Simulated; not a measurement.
# Pb4Br8, PBE: a self-consistent calculation at fixed positions

Program: an electronic-structure code (development build), plane waves with its own PAW datasets. The cell matches entry 9009196 of the Crystallography Open Database, at 1.005 times its volume per atom.

## Input

Lengths are in Å, energies in eV and positions fractional. Keys for the starting density, mixing and convergence are left out.

```yaml
crystal:
  lattice:
    - [9.482496, 0.0, 0.0]
    - [0.0, 8.08206, 0.0]
    - [0.0, 0.0, 4.775307]
  atoms:
    - { symbol: Pb, position: [0.087, 0.265, 0.25] }
    - { symbol: Pb, position: [0.913, 0.735, 0.75] }
    - { symbol: Pb, position: [0.587, 0.235, 0.75] }
    - { symbol: Pb, position: [0.413, 0.765, 0.25] }
    - { symbol: Br, position: [0.07, 0.86, 0.25] }
    - { symbol: Br, position: [0.93, 0.14, 0.75] }
    - { symbol: Br, position: [0.57, 0.64, 0.75] }
    - { symbol: Br, position: [0.43, 0.36, 0.25] }
    - { symbol: Br, position: [0.83, 0.48, 0.25] }
    - { symbol: Br, position: [0.17, 0.52, 0.75] }
    - { symbol: Br, position: [0.33, 0.02, 0.75] }
    - { symbol: Br, position: [0.67, 0.98, 0.25] }
kpoints:
  mp_grid: { grid: [2, 3, 4], shift: [0.0, 0.0, 0.0] }
magnetization:
  spin_polarized: false
scf:
  occupations: { method: fermi_dirac }
  lower_state_search: "off"
hamiltonian:
  pseudopotentials: { kind: paw }
  xc: pbe
basis:
  ecutwfc: 420
```

## Result

- Free energy: -69901.7935 eV per cell, -5825.1495 eV per atom (its zero depends on the PAW datasets)
- Energy extrapolated to zero smearing: -69901.7935 eV per cell
- Valence electrons: 112
- k-points at the start of the run: 12
- Spin: not polarised

Electrons near each atom are the smooth valence density's integral over a sphere (radii in Å: Pb 1.40, Br 1.40). The spheres may overlap, only waves up to 11 Å⁻¹ are summed, and the values aren't ionic charges.

| Atom | Electrons |
|---|---|
| Pb 1 | 11.76 |
| Pb 2 | 11.76 |
| Pb 3 | 11.76 |
| Pb 4 | 11.76 |
| Br 5 | 6.07 |
| Br 6 | 6.07 |
| Br 7 | 6.07 |
| Br 8 | 6.07 |
| Br 9 | 6.04 |
| Br 10 | 6.04 |
| Br 11 | 6.04 |
| Br 12 | 6.04 |

Long-wave Fourier components of the smooth valence density, as its integral over the cell times exp(-iG·r), in electrons:

| h k l | d, Å | Re | Im |
|---|---|---|---|
| 1 1 0 | 6.151 | -1.51 | 0.00 |
| 1 -1 0 | 6.151 | -1.51 | 0.00 |
| 2 0 0 | 4.741 | 21.1 | 0.00 |
| 1 0 1 | 4.265 | -12.1 | 0.00 |
| 1 0 -1 | 4.265 | 12.1 | 0.00 |
| 2 1 0 | 4.090 | -21.4 | 0.00 |
| 2 -1 0 | 4.090 | 21.4 | 0.00 |
| 0 2 0 | 4.041 | -23.5 | 0.00 |
| 1 1 1 | 3.772 | -20.3 | 0.00 |
| 1 1 -1 | 3.772 | 20.3 | 0.00 |
| 1 -1 1 | 3.772 | 20.3 | 0.00 |
| 1 -1 -1 | 3.772 | -20.3 | 0.00 |
| 1 2 0 | 3.717 | 6.62 | 0.00 |
| 1 -2 0 | 3.717 | -6.62 | 0.00 |

This state isn't known to be the ground state.
